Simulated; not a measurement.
# Sb4Na4Ti4O2, PBE +U: a self-consistent calculation at fixed positions

Program: an electronic-structure code (development build), plane waves with its own PAW datasets. The cell matches entry 1521710 of the Crystallography Open Database, at 1.024 times its volume per atom.

## Input

Lengths are in Å, energies in eV and positions fractional. Keys for the starting density, mixing and convergence are left out.

```yaml
crystal:
  lattice:
    - [0.0, 0.0, 16.69030335]
    - [-4.18579933, 4.18579933, 0.0]
    - [2.09289966, 2.09289966, -8.34515167]
  atoms:
    - { symbol: Sb, position: [0.12149, 0.0, 0.0] }
    - { symbol: Sb, position: [0.62149, 0.5, 0.0] }
    - { symbol: Sb, position: [0.37851, 0.5, 0.0] }
    - { symbol: Sb, position: [0.87851, 0.0, 0.0] }
    - { symbol: Na, position: [0.3188, 0.0, 0.0] }
    - { symbol: Na, position: [0.8188, 0.5, 0.0] }
    - { symbol: Na, position: [0.1812, 0.5, 0.0] }
    - { symbol: Na, position: [0.6812, 0.0, 0.0] }
    - { symbol: Ti, position: [0.25, 0.25, 0.5], spin: 1.0 }
    - { symbol: Ti, position: [0.75, 0.75, 0.5], spin: 1.0 }
    - { symbol: Ti, position: [0.25, 0.75, 0.5], spin: 1.0 }
    - { symbol: Ti, position: [0.75, 0.25, 0.5], spin: 1.0 }
    - { symbol: O, position: [0.0, 0.5, 0.0] }
    - { symbol: O, position: [0.5, 0.0, 0.0] }
kpoints:
  mp_grid: { grid: [3, 3, 6], shift: [0.5, 0.5, 0.5] }
magnetization:
  spin_polarized: true
scf:
  occupations: { method: fermi_dirac }
hamiltonian:
  pseudopotentials: { kind: paw }
  xc: pbe
  hubbard:
    projectors: all-electron-ortho-atomic
    sites:
      - { species: Ti, l: d, u_eff: 2.12 }
      - { species: O, l: p, u_eff: 6.2 }
basis:
  ecutwfc: 420
```

## Result

- Free energy: -43015.3778 eV per cell, -3072.5270 eV per atom (its zero depends on the PAW datasets)
- Energy extrapolated to zero smearing: -43015.3350 eV per cell
- Valence electrons: 156
- k-points at the start of the run: 12
- Spin: collinear
- Total spin moment of the cell: about 3.9 μB

Electrons near each atom are the smooth valence density's integral over a sphere (radii in Å: Sb 1.40, Na 1.40, Ti 1.40, O 0.95). The spheres may overlap, only waves up to 11 Å⁻¹ are summed, and the values aren't ionic charges. The spin moments are the program's own, from other spheres that don't overlap.

| Atom | Electrons | Spin moment, μB |
|---|---|---|
| Sb 1 | 13.28 | -0.10 |
| Sb 2 | 13.28 | -0.10 |
| Sb 3 | 13.28 | -0.10 |
| Sb 4 | 13.28 | -0.10 |
| Na 5 | 8.29 | -0.01 |
| Na 6 | 8.29 | -0.01 |
| Na 7 | 8.29 | -0.01 |
| Na 8 | 8.29 | -0.01 |
| Ti 9 | 10.93 | 0.75 |
| Ti 10 | 10.93 | 0.75 |
| Ti 11 | 10.93 | 0.75 |
| Ti 12 | 10.93 | 0.75 |
| O 13 | 5.82 | -0.04 |
| O 14 | 5.82 | -0.04 |

Long-wave Fourier components of the smooth valence density, as its integral over the cell times exp(-iG·r), in electrons:

| h k l | d, Å | Re | Im |
|---|---|---|---|
| 2 0 -1 | 8.345 | 36.3 | 0.00 |
| 4 0 -2 | 4.173 | -3.30 | 0.00 |
| 1 1 0 | 4.060 | 9.31 | 0.00 |
| 1 -1 0 | 4.060 | 9.31 | 0.00 |
| 1 1 -1 | 4.060 | 9.31 | 0.00 |
| 1 -1 -1 | 4.060 | 9.31 | 0.00 |
| 3 1 -1 | 3.345 | -8.42 | 0.00 |
| 3 -1 -1 | 3.345 | -8.42 | 0.00 |
| 3 1 -2 | 3.345 | -8.42 | 0.00 |
| 3 -1 -2 | 3.345 | -8.42 | 0.00 |
| 0 2 0 | 2.960 | 42.0 | 0.00 |
| 0 0 1 | 2.960 | 42.0 | 0.00 |
| 2 2 -1 | 2.789 | -33.9 | 0.00 |
| 2 -2 -1 | 2.789 | -33.9 | 0.00 |

This state isn't known to be the ground state.
